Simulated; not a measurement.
# Nd2Ni2Mg10, r2SCAN: a self-consistent calculation at fixed positions

Program: an electronic-structure code (development build), plane waves with its own PAW datasets. The cell is strained, with displaced atoms. It was generated, and needn't be a real material.

## Input

Lengths are in Å, energies in eV and positions fractional. Keys for the starting density, mixing and convergence are left out.

```yaml
crystal:
  lattice:
    - [4.600789, -0.031494, -0.001453]
    - [2.335484, -5.105, 0.160415]
    - [0.004471, 0.44505, -14.296548]
  atoms:
    - { symbol: Nd, position: [0.600595, 0.744916, 0.752176] }
    - { symbol: Nd, position: [0.384756, 0.241943, 0.258506] }
    - { symbol: Ni, position: [0.310258, 0.359911, 0.74469] }
    - { symbol: Ni, position: [0.655462, 0.647413, 0.242084] }
    - { symbol: Mg, position: [0.902523, 0.195501, 0.851087] }
    - { symbol: Mg, position: [0.117686, 0.782292, 0.359686] }
    - { symbol: Mg, position: [0.12156, 0.791914, 0.142283] }
    - { symbol: Mg, position: [0.874865, 0.209846, 0.652025] }
    - { symbol: Mg, position: [0.245642, 0.569791, 0.926063] }
    - { symbol: Mg, position: [0.768471, 0.412032, 0.420924] }
    - { symbol: Mg, position: [0.780532, 0.392394, 0.059615] }
    - { symbol: Mg, position: [0.239845, 0.522335, 0.570186] }
    - { symbol: Mg, position: [0.501616, 0.004662, 0.990167] }
    - { symbol: Mg, position: [0.505805, 0.987549, 0.504628] }
kpoints:
  mp_grid: { grid: [4, 4, 2], shift: [0.0, 0.0, 0.0] }
magnetization:
  spin_polarized: false
scf:
  occupations: { method: fermi_dirac, width: 0.0899 }
  lower_state_search: standard
hamiltonian:
  pseudopotentials: { kind: paw }
  xc: r2scan
basis:
  ecutwfc: 500
```

## Result

- Free energy: -45639.6923 eV per cell, -3259.9780 eV per atom (its zero depends on the PAW datasets)
- Energy extrapolated to zero smearing: -45639.3122 eV per cell
- Valence electrons: 164
- k-points at the start of the run: 20
- Spin: not polarised

Electrons near each atom are the smooth valence density's integral over a sphere (radii in Å: Nd 1.40, Ni 1.38, Mg 1.40). The spheres may overlap, only waves up to 11 Å⁻¹ are summed, and the values aren't ionic charges.

| Atom | Electrons |
|---|---|
| Nd 1 | 11.50 |
| Nd 2 | 11.49 |
| Ni 3 | 17.47 |
| Ni 4 | 17.40 |
| Mg 5 | 8.91 |
| Mg 6 | 8.90 |
| Mg 7 | 8.86 |
| Mg 8 | 8.95 |
| Mg 9 | 8.88 |
| Mg 10 | 8.86 |
| Mg 11 | 8.84 |
| Mg 12 | 8.90 |
| Mg 13 | 8.81 |
| Mg 14 | 8.79 |

Long-wave Fourier components of the smooth valence density, as its integral over the cell times exp(-iG·r), in electrons:

| h k l | d, Å | Re | Im |
|---|---|---|---|
| 0 0 1 | 14.275 | 0.21 | 1.93 |
| 0 0 2 | 7.138 | -26.0 | 1.26 |
| 0 1 0 | 5.081 | -24.3 | -3.88 |
| 0 1 -1 | 4.885 | -23.4 | 2.66 |
| 0 0 3 | 4.758 | 2.69 | -0.16 |
| 0 1 1 | 4.695 | 26.5 | 0.94 |
| 0 1 -2 | 4.268 | 15.9 | -2.93 |
| 1 1 0 | 4.213 | -1.96 | -0.94 |
| 1 0 0 | 4.170 | -17.3 | -2.70 |
| 1 1 -1 | 4.068 | 16.4 | 0.01 |
| 1 0 1 | 4.032 | 13.6 | 2.93 |
| 0 1 2 | 4.022 | 14.1 | -0.42 |
| 1 1 1 | 4.014 | -10.2 | -5.30 |
| 1 0 -1 | 3.974 | -12.0 | -0.72 |

This state isn't known to be the ground state.
